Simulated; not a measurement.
# HBr6K2, HSE06: a self-consistent calculation at fixed positions

Program: an electronic-structure code (development build), plane waves with its own PAW datasets. The cell is a known structure type with other elements put in, at an estimated volume. It was generated, and needn't be a real material.

## Input

Lengths are in Å, energies in eV and positions fractional. Keys for the starting density, mixing and convergence are left out.

```yaml
crystal:
  lattice:
    - [0.0, 5.200319, 5.200319]
    - [5.200319, 0.0, 5.200319]
    - [5.200319, 5.200319, 0.0]
  atoms:
    - { symbol: H, position: [0.0, 0.0, 0.0] }
    - { symbol: Br, position: [0.761, 0.239, 0.239] }
    - { symbol: Br, position: [0.239, 0.761, 0.239] }
    - { symbol: Br, position: [0.239, 0.761, 0.761] }
    - { symbol: Br, position: [0.761, 0.239, 0.761] }
    - { symbol: Br, position: [0.239, 0.239, 0.761] }
    - { symbol: Br, position: [0.761, 0.761, 0.239] }
    - { symbol: K, position: [0.25, 0.25, 0.25] }
    - { symbol: K, position: [0.75, 0.75, 0.75] }
kpoints:
  mp_grid: { grid: [2, 2, 2], shift: [0, 0, 0] }
magnetization:
  spin_polarized: false
scf:
  occupations: { method: fermi_dirac, width: 0.0827 }
hamiltonian:
  pseudopotentials: { kind: paw }
  xc: hse06
basis:
  ecutwfc: 420
```

## Result

The hybrid ran on the mesh above. Its free energy and density were then corrected to a 3×3×3 mesh, by adding the change that a PBE run showed between the two meshes.

- Free energy: -19805.1214 eV per cell, -2200.5690 eV per atom (its zero depends on the PAW datasets)
- Valence electrons: 61
- k-points at the start of the run: 3
- Spin: not polarised

Electrons near each atom are the smooth valence density's integral over a sphere (radii in Å: H 0.66, Br 1.40, K 1.40). The spheres may overlap, only waves up to 11 Å⁻¹ are summed, and the values aren't ionic charges.

| Atom | Electrons |
|---|---|
| H 1 | 0.32 |
| Br 2 | 5.88 |
| Br 3 | 5.88 |
| Br 4 | 5.88 |
| Br 5 | 5.88 |
| Br 6 | 5.88 |
| Br 7 | 5.88 |
| K 8 | 7.78 |
| K 9 | 7.78 |

Long-wave Fourier components of the smooth valence density, as its integral over the cell times exp(-iG·r), in electrons:

| h k l | d, Å | Re | Im |
|---|---|---|---|
| 0 0 1 | 6.005 | 3.10 | 0.00 |
| 0 1 0 | 6.005 | 3.10 | 0.00 |
| 1 0 0 | 6.005 | 3.10 | 0.00 |
| 1 1 1 | 6.005 | 3.10 | 0.00 |
| 0 1 1 | 5.200 | -2.78 | 0.00 |
| 1 0 1 | 5.200 | -2.78 | 0.00 |
| 1 1 0 | 5.200 | -2.78 | 0.00 |
| 0 1 -1 | 3.677 | 4.63 | 0.00 |
| 1 0 -1 | 3.677 | 4.63 | 0.00 |
| 1 1 2 | 3.677 | 4.63 | 0.00 |
| 1 2 1 | 3.677 | 4.63 | 0.00 |
| 1 -1 0 | 3.677 | 4.63 | 0.00 |
| 2 1 1 | 3.677 | 4.63 | 0.00 |
| 0 1 2 | 3.136 | 0.04 | 0.00 |

This state isn't known to be the ground state.
